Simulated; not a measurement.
# Ge6Br2, a composed functional: a self-consistent calculation at fixed positions

Program: an electronic-structure code (development build), plane waves with its own PAW datasets. The cell is a known structure type with other elements put in, then strained and with its atoms displaced. It was generated, and needn't be a real material.

## Input

Lengths are in Å, energies in eV and positions fractional. Keys for the starting density, mixing and convergence are left out.

```yaml
crystal:
  lattice:
    - [0.144079, 5.806447, 0.061738]
    - [5.974104, 0.144079, 0.043683]
    - [3.016049, 2.91443, -5.627515]
  atoms:
    - { symbol: Ge, position: [0.502924, 0.506413, 0.010324] }
    - { symbol: Ge, position: [0.263451, 0.777004, 0.486924] }
    - { symbol: Br, position: [0.982468, 0.062737, 0.013038] }
    - { symbol: Br, position: [0.759999, 0.231421, 0.497755] }
    - { symbol: Ge, position: [0.405375, 0.458711, 0.698001] }
    - { symbol: Ge, position: [0.64418, 0.159277, 0.237773] }
    - { symbol: Ge, position: [0.882866, 0.871568, 0.76683] }
    - { symbol: Ge, position: [0.144915, 0.579587, 0.269911] }
kpoints:
  mp_grid: { grid: [4, 4, 3], shift: [0.0, 0.0, 0.5] }
magnetization:
  spin_polarized: false
scf:
  occupations: { method: fermi_dirac, width: 0.0139 }
  lower_state_search: "off"
hamiltonian:
  pseudopotentials: { kind: paw }
  xc: { exchange: { pbe: 0.32, rpw86: 0.68 }, correlation: vwn5 }
basis:
  ecutwfc: 420
```

## Result

- Free energy: -31802.2867 eV per cell, -3975.2858 eV per atom (its zero depends on the PAW datasets)
- Energy extrapolated to zero smearing: -31802.2862 eV per cell
- Valence electrons: 98
- k-points at the start of the run: 26
- Spin: not polarised

Electrons near each atom are the smooth valence density's integral over a sphere (radii in Å: Ge 1.40, Br 1.40). The spheres may overlap, only waves up to 11 Å⁻¹ are summed, and the values aren't ionic charges.

| Atom | Electrons |
|---|---|
| Ge 1 | 13.21 |
| Ge 2 | 13.18 |
| Br 3 | 6.27 |
| Br 4 | 6.30 |
| Ge 5 | 12.99 |
| Ge 6 | 13.29 |
| Ge 7 | 12.88 |
| Ge 8 | 12.96 |

Long-wave Fourier components of the smooth valence density, as its integral over the cell times exp(-iG·r), in electrons:

| h k l | d, Å | Re | Im |
|---|---|---|---|
| 0 0 1 | 5.679 | -3.22 | -2.93 |
| 0 1 0 | 5.314 | -12.2 | 6.72 |
| 0 1 1 | 5.253 | -12.9 | -6.46 |
| 1 0 0 | 5.210 | -8.83 | -5.00 |
| 1 0 1 | 5.123 | -6.20 | 12.6 |
| 1 1 1 | 4.265 | 0.40 | 1.99 |
| 1 -1 0 | 4.062 | -0.01 | 8.33 |
| 1 1 0 | 3.452 | 36.4 | 34.3 |
| 1 1 2 | 3.369 | 21.1 | -44.7 |
| 1 -1 -1 | 3.312 | 24.4 | -38.2 |
| 1 -1 1 | 3.296 | 25.7 | 38.9 |
| 0 1 -1 | 3.217 | 3.75 | -8.63 |
| 1 0 -1 | 3.201 | -1.92 | 11.6 |
| 0 1 2 | 3.177 | -8.13 | 9.92 |

This state isn't known to be the ground state.
